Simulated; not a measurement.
# Cs3DyF6, PBE: a self-consistent calculation at fixed positions

Program: an electronic-structure code (development build), plane waves with its own PAW datasets. The cell is a known structure type with other elements put in, then strained and with its atoms displaced. It was generated, and needn't be a real material.

## Input

Lengths are in Å, energies in eV and positions fractional. Keys for the starting density, mixing and convergence are left out.

```yaml
crystal:
  lattice:
    - [-0.050288, 4.838739, 5.010976]
    - [4.997817, 0.14331, 4.817378]
    - [5.180852, 4.828176, -0.039724]
  atoms:
    - { symbol: Cs, position: [0.513068, 0.47216, 0.508291] }
    - { symbol: Dy, position: [0.991743, 0.01228, 0.978332] }
    - { symbol: Cs, position: [0.267924, 0.258278, 0.194883] }
    - { symbol: Cs, position: [0.726974, 0.794793, 0.753478] }
    - { symbol: F, position: [0.796962, 0.2355, 0.207754] }
    - { symbol: F, position: [0.21123, 0.78253, 0.227899] }
    - { symbol: F, position: [0.227409, 0.749687, 0.79653] }
    - { symbol: F, position: [0.752355, 0.189629, 0.808009] }
    - { symbol: F, position: [0.221531, 0.208952, 0.802641] }
    - { symbol: F, position: [0.758326, 0.767031, 0.227224] }
kpoints:
  mp_grid: { grid: [3, 4, 3], shift: [0.5, 0.5, 0.5] }
magnetization:
  spin_polarized: false
scf:
  occupations: { method: fermi_dirac }
  lower_state_search: "off"
hamiltonian:
  pseudopotentials: { kind: paw }
  xc: pbe
basis:
  ecutwfc: 420
```

## Result

- Free energy: -32478.1792 eV per cell, -3247.8179 eV per atom (its zero depends on the PAW datasets)
- Energy extrapolated to zero smearing: -32477.7668 eV per cell
- Valence electrons: 89
- k-points at the start of the run: 18
- Spin: not polarised

Electrons near each atom are the smooth valence density's integral over a sphere (radii in Å: Cs 1.40, Dy 1.40, F 0.96). The spheres may overlap, only waves up to 11 Å⁻¹ are summed, and the values aren't ionic charges.

| Atom | Electrons |
|---|---|
| Cs 1 | 6.77 |
| Dy 2 | 18.05 |
| Cs 3 | 6.68 |
| Cs 4 | 6.68 |
| F 5 | 6.68 |
| F 6 | 6.68 |
| F 7 | 6.68 |
| F 8 | 6.77 |
| F 9 | 6.71 |
| F 10 | 6.67 |

Long-wave Fourier components of the smooth valence density, as its integral over the cell times exp(-iG·r), in electrons:

| h k l | d, Å | Re | Im |
|---|---|---|---|
| 1 0 0 | 5.787 | 15.0 | 1.41 |
| 0 0 1 | 5.764 | 22.8 | 2.13 |
| 1 1 1 | 5.719 | 11.6 | 1.61 |
| 0 1 0 | 5.495 | 18.7 | -1.96 |
| 0 1 1 | 5.109 | 24.9 | 0.73 |
| 1 1 0 | 4.928 | 23.8 | 2.35 |
| 1 0 1 | 4.759 | 24.3 | -1.39 |
| 1 0 -1 | 3.633 | 15.9 | -0.84 |
| 1 1 2 | 3.532 | 14.3 | 4.97 |
| 2 1 1 | 3.481 | 14.1 | -2.78 |
| 1 2 1 | 3.466 | 13.1 | 0.80 |
| 1 -1 0 | 3.434 | 14.3 | 3.08 |
| 0 1 -1 | 3.369 | 14.9 | -7.53 |
| 0 1 2 | 3.105 | 5.64 | 1.01 |

This state isn't known to be the ground state.
